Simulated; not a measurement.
# TbBi2ClO4, PBE: a self-consistent calculation at fixed positions

Program: an electronic-structure code (development build), plane waves with its own PAW datasets. The cell matches entry 1526495 of the Crystallography Open Database, at 1.007 times its volume per atom.

## Input

Lengths are in Å, energies in eV and positions fractional. Keys for the starting density, mixing and convergence are left out.

```yaml
crystal:
  lattice:
    - [3.872525, 0.0, 0.0]
    - [0.0, 3.872525, 0.0]
    - [0.0, 0.0, 8.935285]
  atoms:
    - { symbol: Tb, position: [0.0, 0.0, 0.0] }
    - { symbol: Bi, position: [0.5, 0.5, 0.7182] }
    - { symbol: Bi, position: [0.5, 0.5, 0.2818] }
    - { symbol: Cl, position: [0.0, 0.0, 0.5] }
    - { symbol: O, position: [0.5, 0.0, 0.842] }
    - { symbol: O, position: [0.0, 0.5, 0.842] }
    - { symbol: O, position: [0.5, 0.0, 0.158] }
    - { symbol: O, position: [0.0, 0.5, 0.158] }
kpoints:
  mp_grid: { grid: [5, 5, 2], shift: [0.0, 0.0, 0.0] }
magnetization:
  spin_polarized: false
scf:
  occupations: { method: fermi_dirac }
  lower_state_search: "off"
hamiltonian:
  pseudopotentials: { kind: paw }
  xc: pbe
basis:
  ecutwfc: 420
```

## Result

- Free energy: -38086.2685 eV per cell, -4760.7836 eV per atom (its zero depends on the PAW datasets)
- Energy extrapolated to zero smearing: -38085.9191 eV per cell
- Valence electrons: 80
- k-points at the start of the run: 12
- Spin: not polarised

Electrons near each atom are the smooth valence density's integral over a sphere (radii in Å: Tb 1.40, Bi 1.40, Cl 1.28, O 0.95). The spheres may overlap, only waves up to 11 Å⁻¹ are summed, and the values aren't ionic charges.

| Atom | Electrons |
|---|---|
| Tb 1 | 16.88 |
| Bi 2 | 12.74 |
| Bi 3 | 12.74 |
| Cl 4 | 6.19 |
| O 5 | 5.69 |
| O 6 | 5.69 |
| O 7 | 5.69 |
| O 8 | 5.69 |

Long-wave Fourier components of the smooth valence density, as its integral over the cell times exp(-iG·r), in electrons:

| h k l | d, Å | Re | Im |
|---|---|---|---|
| 0 0 1 | 8.935 | 18.5 | 0.00 |
| 0 0 2 | 4.468 | -8.48 | 0.00 |
| 0 1 0 | 3.873 | -1.04 | 0.00 |
| 1 0 0 | 3.873 | -1.04 | 0.00 |
| 0 1 1 | 3.553 | 12.5 | 0.00 |
| 0 1 -1 | 3.553 | 12.5 | 0.00 |
| 1 0 1 | 3.553 | 12.5 | 0.00 |
| 1 0 -1 | 3.553 | 12.5 | 0.00 |
| 0 0 3 | 2.978 | -0.88 | 0.00 |
| 0 1 2 | 2.926 | 28.9 | 0.00 |
| 0 1 -2 | 2.926 | 28.9 | 0.00 |
| 1 0 2 | 2.926 | 28.9 | 0.00 |
| 1 0 -2 | 2.926 | 28.9 | 0.00 |
| 1 1 0 | 2.738 | 11.0 | 0.00 |

This state isn't known to be the ground state.
